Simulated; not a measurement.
# N10B6, a composed functional: a self-consistent calculation at fixed positions

Program: an electronic-structure code (development build), plane waves with its own PAW datasets. The cell is a known structure type with other elements put in, at an estimated volume. It was generated, and needn't be a real material.

## Input

Lengths are in Å, energies in eV and positions fractional. Keys for the starting density, mixing and convergence are left out.

```yaml
crystal:
  lattice:
    - [0.0, 5.076631, 0.0]
    - [5.076631, 0.0, 0.0]
    - [2.538316, 2.538316, -4.946461]
  atoms:
    - { symbol: "N", position: [0.816, 0.316, 0.7] }
    - { symbol: "N", position: [0.316, 0.484, 0.7] }
    - { symbol: "N", position: [0.484, 0.984, 0.7] }
    - { symbol: "N", position: [0.984, 0.816, 0.7] }
    - { symbol: "N", position: [0.684, 0.516, 0.3] }
    - { symbol: "N", position: [0.184, 0.684, 0.3] }
    - { symbol: "N", position: [0.016, 0.184, 0.3] }
    - { symbol: "N", position: [0.516, 0.016, 0.3] }
    - { symbol: "N", position: [0.0, 0.0, 0.0] }
    - { symbol: "N", position: [0.5, 0.5, 0.0] }
    - { symbol: B, position: [0.25, 0.25, 0.5] }
    - { symbol: B, position: [0.75, 0.75, 0.5] }
    - { symbol: B, position: [0.125, 0.625, 0.0] }
    - { symbol: B, position: [0.625, 0.875, 0.0] }
    - { symbol: B, position: [0.875, 0.375, 0.0] }
    - { symbol: B, position: [0.375, 0.125, 0.0] }
kpoints:
  mp_grid: { grid: [4, 4, 4], shift: [0.0, 0.0, 0.0] }
magnetization:
  spin_polarized: false
scf:
  occupations: { method: fermi_dirac }
  lower_state_search: "off"
hamiltonian:
  pseudopotentials: { kind: paw }
  xc: { exchange: rpw86, correlation: lyp }
basis:
  ecutwfc: 420
```

## Result

- Free energy: -4794.2400 eV per cell, -299.6400 eV per atom (its zero depends on the PAW datasets)
- Energy extrapolated to zero smearing: -4794.0254 eV per cell
- Valence electrons: 68
- k-points at the start of the run: 13
- Spin: not polarised

Electrons near each atom are the smooth valence density's integral over a sphere (radii in Å: N 1.02, B 1.15). The spheres may overlap, only waves up to 11 Å⁻¹ are summed, and the values aren't ionic charges.

| Atom | Electrons |
|---|---|
| N 1 | 4.46 |
| N 2 | 4.46 |
| N 3 | 4.46 |
| N 4 | 4.46 |
| N 5 | 4.46 |
| N 6 | 4.46 |
| N 7 | 4.46 |
| N 8 | 4.46 |
| N 9 | 4.53 |
| N 10 | 4.53 |
| B 11 | 2.17 |
| B 12 | 2.17 |
| B 13 | 2.59 |
| B 14 | 2.59 |
| B 15 | 2.59 |
| B 16 | 2.59 |

Long-wave Fourier components of the smooth valence density, as its integral over the cell times exp(-iG·r), in electrons:

| h k l | d, Å | Re | Im |
|---|---|---|---|
| 0 0 1 | 4.947 | 2.17 | 0.00 |
| 1 1 1 | 3.590 | -0.33 | 0.00 |
| 1 -1 0 | 3.590 | -0.33 | 0.00 |
| 1 1 0 | 2.905 | 3.86 | 0.00 |
| 1 1 2 | 2.905 | 3.86 | 0.00 |
| 1 -1 1 | 2.905 | 3.86 | 0.00 |
| 1 -1 -1 | 2.905 | 3.86 | 0.00 |
| 0 2 1 | 2.538 | -3.69 | 0.00 |
| 2 0 1 | 2.538 | -3.69 | 0.00 |
| 0 0 2 | 2.473 | -7.17 | 0.00 |
| 0 2 0 | 2.258 | 6.76 | 0.00 |
| 0 2 2 | 2.258 | 6.76 | 0.00 |
| 2 0 0 | 2.258 | 6.76 | 0.00 |
| 2 0 2 | 2.258 | 6.76 | 0.00 |

This state isn't known to be the ground state.
